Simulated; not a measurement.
# Zn2Fe4O8, r2SCAN: a self-consistent calculation at fixed positions

Program: an electronic-structure code (development build), plane waves with its own PAW datasets. The cell is a slab in vacuum. It was generated, and needn't be a real material.

## Input

Lengths are in Å, energies in eV and positions fractional. Keys for the starting density, mixing and convergence are left out.

```yaml
crystal:
  lattice:
    - [5.93767, 0.0, 0.0]
    - [2.832722, -5.01108, 0.0]
    - [0.0, 0.0, 17.616332]
  atoms:
    - { symbol: Zn, position: [0.245568, 0.245439, 0.07893] }
    - { symbol: Zn, position: [0.894089, 0.900891, 0.021316] }
    - { symbol: Fe, position: [0.746331, 0.740877, 0.18636] }
    - { symbol: Fe, position: [0.722355, 0.249406, 0.186304] }
    - { symbol: Fe, position: [0.576537, 0.558983, 0.05204] }
    - { symbol: Fe, position: [0.227708, 0.687068, 0.184827] }
    - { symbol: O, position: [0.415103, 0.376905, 0.1232] }
    - { symbol: O, position: [0.067934, 0.610486, 0.25039] }
    - { symbol: O, position: [0.576637, 0.540609, 0.248709] }
    - { symbol: O, position: [0.601234, 0.001228, 0.254973] }
    - { symbol: O, position: [0.423269, 0.864987, 0.128866] }
    - { symbol: O, position: [0.070749, 0.031081, 0.249744] }
    - { symbol: O, position: [0.865842, 0.425912, 0.12136] }
    - { symbol: O, position: [0.881823, 0.916831, 0.131333] }
kpoints:
  mp_grid: { grid: [4, 4, 1], shift: [0.5, 0.0, 0.0] }
magnetization:
  spin_polarized: false
scf:
  occupations: { method: methfessel_paxton, width: 0.01 }
  lower_state_search: "off"
hamiltonian:
  pseudopotentials: { kind: paw }
  xc: r2scan
basis:
  ecutwfc: 500
```

## Result

- Free energy: -29125.6015 eV per cell, -2080.4001 eV per atom (its zero depends on the PAW datasets)
- Energy extrapolated to zero smearing: -29125.6014 eV per cell
- Valence electrons: 136
- k-points at the start of the run: 8
- Spin: not polarised

Electrons near each atom are the smooth valence density's integral over a sphere (radii in Å: Zn 1.40, Fe 1.40, O 0.95). The spheres may overlap, only waves up to 11 Å⁻¹ are summed, and the values aren't ionic charges.

| Atom | Electrons |
|---|---|
| Zn 1 | 11.75 |
| Zn 2 | 11.09 |
| Fe 3 | 16.76 |
| Fe 4 | 16.38 |
| Fe 5 | 15.44 |
| Fe 6 | 16.67 |
| O 7 | 5.82 |
| O 8 | 5.54 |
| O 9 | 5.52 |
| O 10 | 5.42 |
| O 11 | 5.63 |
| O 12 | 5.35 |
| O 13 | 5.70 |
| O 14 | 5.77 |

Long-wave Fourier components of the smooth valence density, as the integral over the cell of the density times exp(-iG·r), in electrons:

| h k l | d, Å | Re | Im |
|---|---|---|---|
| 0 0 1 | 17.616 | 71.9 | -96.7 |
| 0 0 2 | 8.808 | -26.1 | -77.3 |
| 0 0 3 | 5.872 | -37.1 | -4.70 |
| 1 0 0 | 5.169 | -5.90 | 20.0 |
| 1 1 0 | 5.047 | 15.5 | 8.33 |
| 0 1 0 | 5.011 | -9.26 | 17.8 |
| 1 0 1 | 4.960 | 8.71 | 14.4 |
| 1 0 -1 | 4.960 | -18.3 | 6.10 |
| 1 1 1 | 4.852 | 13.9 | -8.62 |
| 1 1 -1 | 4.852 | 1.03 | 13.5 |
| 0 1 1 | 4.820 | 6.57 | 13.9 |
| 0 1 -1 | 4.820 | -20.1 | -0.09 |
| 1 0 2 | 4.458 | 6.93 | 2.10 |
| 1 0 -2 | 4.458 | -10.5 | -12.2 |

This state isn't known to be the ground state. Spin polarisation was switched off, and a magnetic state may lie much lower.
